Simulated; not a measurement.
# Er8N8, PBE: a self-consistent calculation at fixed positions

Program: an electronic-structure code (development build), plane waves with its own PAW datasets. The cell is a known structure type with other elements put in, then strained and with its atoms displaced. It was generated, and needn't be a real material.

## Input

Lengths are in Å, energies in eV and positions fractional. Keys for the starting density, mixing and convergence are left out.

```yaml
crystal:
  lattice:
    - [-0.071067, 4.747651, 4.850274]
    - [4.842334, -0.020984, 4.800191]
    - [4.755753, 4.610986, 0.065597]
  atoms:
    - { symbol: Er, position: [0.993077, 0.0107, 0.995666], spin: 3.0 }
    - { symbol: Er, position: [0.013733, 0.489805, 0.995877], spin: -3.0 }
    - { symbol: Er, position: [0.493124, 0.011859, 0.994853], spin: 3.0 }
    - { symbol: Er, position: [0.493353, 0.013394, 0.497943], spin: 3.0 }
    - { symbol: Er, position: [0.501305, 0.508272, 0.986163], spin: -3.0 }
    - { symbol: Er, position: [0.495846, 0.500635, 0.489263], spin: -3.0 }
    - { symbol: Er, position: [0.985796, 0.009333, 0.502233], spin: 3.0 }
    - { symbol: Er, position: [0.990239, 0.496494, 0.496548], spin: -3.0 }
    - { symbol: "N", position: [0.246751, 0.243257, 0.260544] }
    - { symbol: "N", position: [0.255667, 0.751121, 0.229222] }
    - { symbol: "N", position: [0.748361, 0.250469, 0.251036] }
    - { symbol: "N", position: [0.742593, 0.246931, 0.743881] }
    - { symbol: "N", position: [0.753852, 0.75162, 0.250181] }
    - { symbol: "N", position: [0.748392, 0.75745, 0.745707] }
    - { symbol: "N", position: [0.26602, 0.253452, 0.721227] }
    - { symbol: "N", position: [0.229324, 0.755556, 0.768789] }
kpoints:
  mp_grid: { grid: [3, 3, 4], shift: [0.5, 0.0, 0.5] }
magnetization:
  spin_polarized: true
scf:
  occupations: { method: fermi_dirac }
hamiltonian:
  pseudopotentials: { kind: paw }
  xc: pbe
basis:
  ecutwfc: 420
```

## Result

- Free energy: -99792.2766 eV per cell, -6237.0173 eV per atom (its zero depends on the PAW datasets)
- Energy extrapolated to zero smearing: -99792.1617 eV per cell
- Valence electrons: 216
- k-points at the start of the run: 18
- Spin: collinear

Electrons near each atom are the smooth valence density's integral over a sphere (radii in Å: Er 1.40, N 1.02). The spheres may overlap, only waves up to 11 Å⁻¹ are summed, and the values aren't ionic charges. The spin moments are the program's own, from other spheres that don't overlap.

| Atom | Electrons | Spin moment, μB |
|---|---|---|
| Er 1 | 20.17 | 2.82 |
| Er 2 | 20.14 | -2.81 |
| Er 3 | 20.16 | 2.83 |
| Er 4 | 20.22 | 2.83 |
| Er 5 | 20.15 | -2.82 |
| Er 6 | 20.17 | -2.82 |
| Er 7 | 20.19 | 2.83 |
| Er 8 | 20.17 | -2.81 |
| N 9 | 4.90 | 0.01 |
| N 10 | 4.85 | 0.00 |
| N 11 | 4.90 | -0.01 |
| N 12 | 4.92 | 0.01 |
| N 13 | 4.85 | -0.01 |
| N 14 | 4.86 | 0.01 |
| N 15 | 4.92 | 0.00 |
| N 16 | 4.86 | -0.01 |

Long-wave Fourier components of the smooth valence density, as its integral over the cell times exp(-iG·r), in electrons:

| h k l | d, Å | Re | Im |
|---|---|---|---|
| 1 0 0 | 5.609 | -0.30 | 0.16 |
| 0 1 0 | 5.529 | 0.52 | -5.92 |
| 1 1 1 | 5.498 | 0.41 | -0.10 |
| 0 0 1 | 5.397 | -0.38 | 1.51 |
| 0 1 1 | 4.832 | 0.04 | 3.23 |
| 1 1 0 | 4.791 | 0.05 | 0.83 |
| 1 0 1 | 4.687 | 0.06 | -3.23 |
| 1 -1 0 | 3.422 | 0.17 | 2.20 |
| 1 2 1 | 3.409 | -0.07 | 0.84 |
| 1 0 -1 | 3.396 | 0.26 | -2.79 |
| 2 1 1 | 3.392 | -0.17 | 5.11 |
| 0 1 -1 | 3.310 | 0.12 | 1.41 |
| 1 1 2 | 3.310 | -0.11 | 1.76 |
| 1 -1 -1 | 2.934 | -2.06 | 1.97 |

This state isn't known to be the ground state. An open f shell has many self-consistent states, and a run often ends in a higher one.
